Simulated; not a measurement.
# Hg2FeTi, LDA: a self-consistent calculation at fixed positions

Program: an electronic-structure code (development build), plane waves with its own PAW datasets. The cell is a known structure type with other elements put in, then strained and with its atoms displaced. It was generated, and needn't be a real material.

## Input

Lengths are in Å, energies in eV and positions fractional. Keys for the starting density, mixing and convergence are left out.

```yaml
crystal:
  lattice:
    - [-0.004293, 3.490859, 3.270533]
    - [3.376973, -0.014466, 3.280706]
    - [3.463566, 3.587625, -0.10106]
  atoms:
    - { symbol: Hg, position: [0.734079, 0.783317, 0.693917], spin: 0.0 }
    - { symbol: Fe, position: [0.492437, 0.478373, 0.52587], spin: 4.0 }
    - { symbol: Ti, position: [0.214857, 0.257176, 0.246935], spin: 1.0 }
    - { symbol: Hg, position: [0.086268, 0.9561, 0.96043], spin: 0.0 }
kpoints:
  mp_grid: { grid: [5, 5, 5], shift: [0.5, 0.0, 0.0] }
magnetization:
  spin_polarized: true
scf:
  occupations: { method: fermi_dirac, width: 0.0355 }
hamiltonian:
  pseudopotentials: { kind: paw }
  xc: lda
basis:
  ecutwfc: 420
```

## Result

- Free energy: -33912.8595 eV per cell, -8478.2149 eV per atom (its zero depends on the PAW datasets)
- Energy extrapolated to zero smearing: -33912.8531 eV per cell
- Valence electrons: 68
- k-points at the start of the run: 63
- Spin: collinear
- Total spin moment of the cell: about 1.4 μB

Electrons near each atom are the smooth valence density's integral over a sphere (radii in Å: Hg 1.40, Fe 1.40, Ti 1.40). The spheres may overlap, only waves up to 11 Å⁻¹ are summed, and the values aren't ionic charges. The spin moments are the program's own, from other spheres that don't overlap.

| Atom | Electrons | Spin moment, μB |
|---|---|---|
| Hg 1 | 18.69 | 0.00 |
| Fe 2 | 15.21 | 2.65 |
| Ti 3 | 10.61 | -0.99 |
| Hg 4 | 18.73 | 0.00 |

Long-wave Fourier components of the smooth valence density, as its integral over the cell times exp(-iG·r), in electrons:

| h k l | d, Å | Re | Im |
|---|---|---|---|
| 0 0 1 | 4.068 | -3.27 | 11.4 |
| 0 1 0 | 3.933 | 4.27 | 8.30 |
| 1 0 0 | 3.921 | 0.34 | -1.87 |
| 1 1 1 | 3.909 | 3.90 | -6.54 |
| 1 0 1 | 3.544 | 5.22 | -13.7 |
| 0 1 1 | 3.421 | 2.52 | 4.84 |
| 1 1 0 | 3.324 | 3.75 | -1.26 |
| 1 1 2 | 2.490 | 34.7 | 8.06 |
| 0 1 -1 | 2.464 | 34.5 | -2.61 |
| 1 -1 0 | 2.434 | 32.2 | -3.59 |
| 1 0 -1 | 2.416 | 32.2 | -6.36 |
| 2 1 1 | 2.387 | 32.8 | 1.13 |
| 1 2 1 | 2.353 | 34.4 | 5.19 |
| 1 0 2 | 2.156 | 4.86 | 1.20 |

This state isn't known to be the ground state.
